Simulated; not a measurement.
# Pd2SrP2, a composed functional: a self-consistent calculation at fixed positions

Program: an electronic-structure code (development build), plane waves with its own PAW datasets. The cell is a known structure type with other elements put in, at an estimated volume. It was generated, and needn't be a real material.

## Input

Lengths are in Å, energies in eV and positions fractional. Keys for the starting density, mixing and convergence are left out.

```yaml
crystal:
  lattice:
    - [0.0, 4.35601614, 0.0]
    - [4.35601614, 0.0, 0.0]
    - [2.17800757, 2.17800757, -5.05377608]
  atoms:
    - { symbol: Pd, position: [0.75, 0.25, 0.5], spin: 1.0 }
    - { symbol: Pd, position: [0.25, 0.75, 0.5], spin: 1.0 }
    - { symbol: Sr, position: [0.0, 0.0, 0.0], spin: 0.0 }
    - { symbol: P, position: [0.363, 0.363, 0.274], spin: 0.0 }
    - { symbol: P, position: [0.637, 0.637, 0.726], spin: 0.0 }
kpoints:
  mp_grid: { grid: [3, 3, 2], shift: [0, 0, 0] }
magnetization:
  spin_polarized: true
scf:
  occupations: { method: gaussian, width: 0.0755 }
hamiltonian:
  pseudopotentials: { kind: paw }
  xc:
    exchange: hjs_pbesol
    correlation: pbesol
    exx: { coeff: 0.175, omega: 0.185 }
basis:
  ecutwfc: 420
```

## Result

The hybrid ran on the mesh above. Its free energy and density were then corrected to a 5×5×4 mesh, by adding the change that a PBEsol run showed between the two meshes.

- Free energy: -18837.5784 eV per cell, -3767.5157 eV per atom (its zero depends on the PAW datasets)
- Valence electrons: 56
- k-points at the start of the run: 8
- Spin: collinear
- Total spin moment of the cell: about -0.1 μB

Electrons near each atom are the smooth valence density's integral over a sphere (radii in Å: Pd 1.40, Sr 1.40, P 1.39). The spheres may overlap, only waves up to 11 Å⁻¹ are summed, and the values aren't ionic charges. The spin moments are the program's own, from other spheres that don't overlap.

| Atom | Electrons | Spin moment, μB |
|---|---|---|
| Pd 1 | 17.49 | -0.01 |
| Pd 2 | 17.49 | -0.01 |
| Sr 3 | 8.03 | -0.01 |
| P 4 | 4.57 | -0.01 |
| P 5 | 4.57 | -0.01 |

Long-wave Fourier components of the smooth valence density, as its integral over the cell times exp(-iG·r), in electrons:

| h k l | d, Å | Re | Im |
|---|---|---|---|
| 0 0 1 | 5.054 | -24.4 | 0.00 |
| 0 1 0 | 4.000 | 2.49 | 0.00 |
| 1 0 0 | 4.000 | 2.49 | 0.00 |
| 0 1 1 | 4.000 | 2.49 | 0.00 |
| 1 0 1 | 4.000 | 2.49 | 0.00 |
| 1 -1 0 | 3.080 | -15.5 | 0.00 |
| 1 1 1 | 3.080 | -15.5 | 0.00 |
| 0 1 2 | 2.665 | 6.06 | 0.00 |
| 1 0 2 | 2.665 | 6.06 | 0.00 |
| 0 1 -1 | 2.665 | 6.06 | 0.00 |
| 1 0 -1 | 2.665 | 6.06 | 0.00 |
| 1 1 0 | 2.630 | 24.3 | 0.00 |
| 1 -1 1 | 2.630 | 24.3 | 0.00 |
| 1 -1 -1 | 2.630 | 24.3 | 0.00 |

This state isn't known to be the ground state.
